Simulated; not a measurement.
# Cs2InAgCl6, r2SCAN: a self-consistent calculation at fixed positions

Program: an electronic-structure code (development build), plane waves with its own PAW datasets. The cell is strained, with displaced atoms. It was generated, and needn't be a real material.

## Input

Lengths are in Å, energies in eV and positions fractional. Keys for the starting density, mixing and convergence are left out.

```yaml
crystal:
  lattice:
    - [-0.076906, 5.25809, 5.282436]
    - [5.219526, -0.069204, 5.274734]
    - [5.214155, 5.245017, -0.063833]
  atoms:
    - { symbol: Cs, position: [0.240404, 0.263402, 0.253257] }
    - { symbol: Cs, position: [0.748582, 0.776458, 0.743808] }
    - { symbol: In, position: [0.001671, 0.979609, 0.992644] }
    - { symbol: Ag, position: [0.463193, 0.487907, 0.540193] }
    - { symbol: Cl, position: [0.723472, 0.249066, 0.247016] }
    - { symbol: Cl, position: [0.254405, 0.745141, 0.234042] }
    - { symbol: Cl, position: [0.241998, 0.763321, 0.76387] }
    - { symbol: Cl, position: [0.76502, 0.228052, 0.724649] }
    - { symbol: Cl, position: [0.248455, 0.207827, 0.762313] }
    - { symbol: Cl, position: [0.752421, 0.762474, 0.253676] }
kpoints:
  mp_grid: { grid: [3, 3, 3], shift: [0.5, 0.5, 0.5] }
magnetization:
  spin_polarized: false
scf:
  occupations: { method: cold, width: 0.2189 }
  lower_state_search: "off"
hamiltonian:
  pseudopotentials: { kind: paw }
  xc: r2scan
basis:
  ecutwfc: 500
```

## Result

- Free energy: -31105.0870 eV per cell, -3110.5087 eV per atom (its zero depends on the PAW datasets)
- Energy extrapolated to zero smearing: -31105.0870 eV per cell
- Valence electrons: 92
- k-points at the start of the run: 14
- Spin: not polarised

Electrons near each atom are the smooth valence density's integral over a sphere (radii in Å: Cs 1.40, In 1.40, Ag 1.40, Cl 1.28). The spheres may overlap, only waves up to 11 Å⁻¹ are summed, and the values aren't ionic charges.

| Atom | Electrons |
|---|---|
| Cs 1 | 6.68 |
| Cs 2 | 6.68 |
| In 3 | 11.33 |
| Ag 4 | 17.87 |
| Cl 5 | 6.20 |
| Cl 6 | 6.23 |
| Cl 7 | 6.30 |
| Cl 8 | 6.23 |
| Cl 9 | 6.25 |
| Cl 10 | 6.23 |

Long-wave Fourier components of the smooth valence density, as its integral over the cell times exp(-iG·r), in electrons:

| h k l | d, Å | Re | Im |
|---|---|---|---|
| 1 0 0 | 6.139 | -5.40 | -4.01 |
| 0 1 0 | 6.127 | -2.31 | 0.21 |
| 0 0 1 | 6.118 | -5.30 | 4.55 |
| 1 1 1 | 6.020 | -3.49 | 0.85 |
| 1 1 0 | 5.310 | 25.4 | 7.31 |
| 1 0 1 | 5.285 | 25.9 | -1.05 |
| 0 1 1 | 5.254 | 25.3 | 4.04 |
| 0 1 -1 | 3.766 | 22.0 | 3.33 |
| 1 0 -1 | 3.761 | 20.8 | 2.98 |
| 1 -1 0 | 3.756 | 22.3 | 1.49 |
| 2 1 1 | 3.726 | 21.6 | 5.10 |
| 1 2 1 | 3.710 | 22.2 | 3.65 |
| 1 1 2 | 3.697 | 22.4 | -4.23 |
| 1 1 -1 | 3.215 | -4.80 | -6.84 |

This state isn't known to be the ground state.
